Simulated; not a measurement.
# Nd2O8Cd2, PBE: a self-consistent calculation at fixed positions

Program: an electronic-structure code (development build), plane waves with its own PAW datasets. The cell is a known structure type with other elements put in, then strained and with its atoms displaced. It was generated, and needn't be a real material.

## Input

Lengths are in Å, energies in eV and positions fractional. Keys for the starting density, mixing and convergence are left out.

```yaml
crystal:
  lattice:
    - [-3.713354, 3.612551, 3.385917]
    - [3.66478, -3.749373, 3.485602]
    - [3.775388, 3.811407, -3.540471]
  atoms:
    - { symbol: Nd, position: [0.012265, 0.001628, 0.012232] }
    - { symbol: Nd, position: [0.764337, 0.249762, 0.533158] }
    - { symbol: O, position: [0.530281, 0.335629, 0.169258] }
    - { symbol: O, position: [0.088503, 0.41364, 0.308508] }
    - { symbol: O, position: [0.172462, 0.36736, 0.84705] }
    - { symbol: O, position: [0.100527, 0.805042, 0.696499] }
    - { symbol: O, position: [0.217007, 0.882086, 0.293548] }
    - { symbol: O, position: [0.666407, 0.463254, 0.837382] }
    - { symbol: O, position: [0.613314, 0.924414, 0.716825] }
    - { symbol: O, position: [0.644207, 0.843636, 0.181324] }
    - { symbol: Cd, position: [0.509609, 0.507617, 0.998549] }
    - { symbol: Cd, position: [0.252013, 0.794272, 0.504825] }
kpoints:
  mp_grid: { grid: [4, 4, 4], shift: [0.5, 0.0, 0.5] }
magnetization:
  spin_polarized: false
scf:
  occupations: { method: fermi_dirac }
  lower_state_search: "off"
hamiltonian:
  pseudopotentials: { kind: paw }
  xc: pbe
basis:
  ecutwfc: 420
```

## Result

- Free energy: -35690.8689 eV per cell, -2974.2391 eV per atom (its zero depends on the PAW datasets)
- Energy extrapolated to zero smearing: -35690.3946 eV per cell
- Valence electrons: 116
- k-points at the start of the run: 32
- Spin: not polarised

Electrons near each atom are the smooth valence density's integral over a sphere (radii in Å: Nd 1.40, O 0.95, Cd 1.40). The spheres may overlap, only waves up to 11 Å⁻¹ are summed, and the values aren't ionic charges.

| Atom | Electrons |
|---|---|
| Nd 1 | 11.36 |
| Nd 2 | 11.32 |
| O 3 | 5.62 |
| O 4 | 5.53 |
| O 5 | 5.79 |
| O 6 | 5.68 |
| O 7 | 5.91 |
| O 8 | 5.82 |
| O 9 | 5.61 |
| O 10 | 5.71 |
| Cd 11 | 21.61 |
| Cd 12 | 20.95 |

Long-wave Fourier components of the smooth valence density, as its integral over the cell times exp(-iG·r), in electrons:

| h k l | d, Å | Re | Im |
|---|---|---|---|
| 0 0 1 | 5.296 | 4.86 | 1.55 |
| 1 -1 0 | 5.211 | -1.35 | -4.41 |
| 0 1 -1 | 5.144 | -17.0 | -9.64 |
| 1 0 -1 | 5.081 | -8.77 | 10.6 |
| 0 1 0 | 5.011 | -4.76 | 9.89 |
| 1 0 0 | 4.941 | -8.92 | -9.20 |
| 1 -1 -1 | 3.719 | 50.4 | 4.01 |
| 1 -1 1 | 3.709 | 51.1 | 1.09 |
| 1 1 -1 | 3.433 | 0.83 | 0.61 |
| 0 1 -2 | 3.056 | -10.5 | 14.3 |
| 1 0 -2 | 3.046 | -14.3 | -11.9 |
| 1 -2 1 | 3.008 | -2.81 | -11.6 |
| 1 -2 0 | 2.983 | -20.2 | 9.82 |
| 0 1 1 | 2.973 | -15.9 | -11.7 |

This state isn't known to be the ground state.
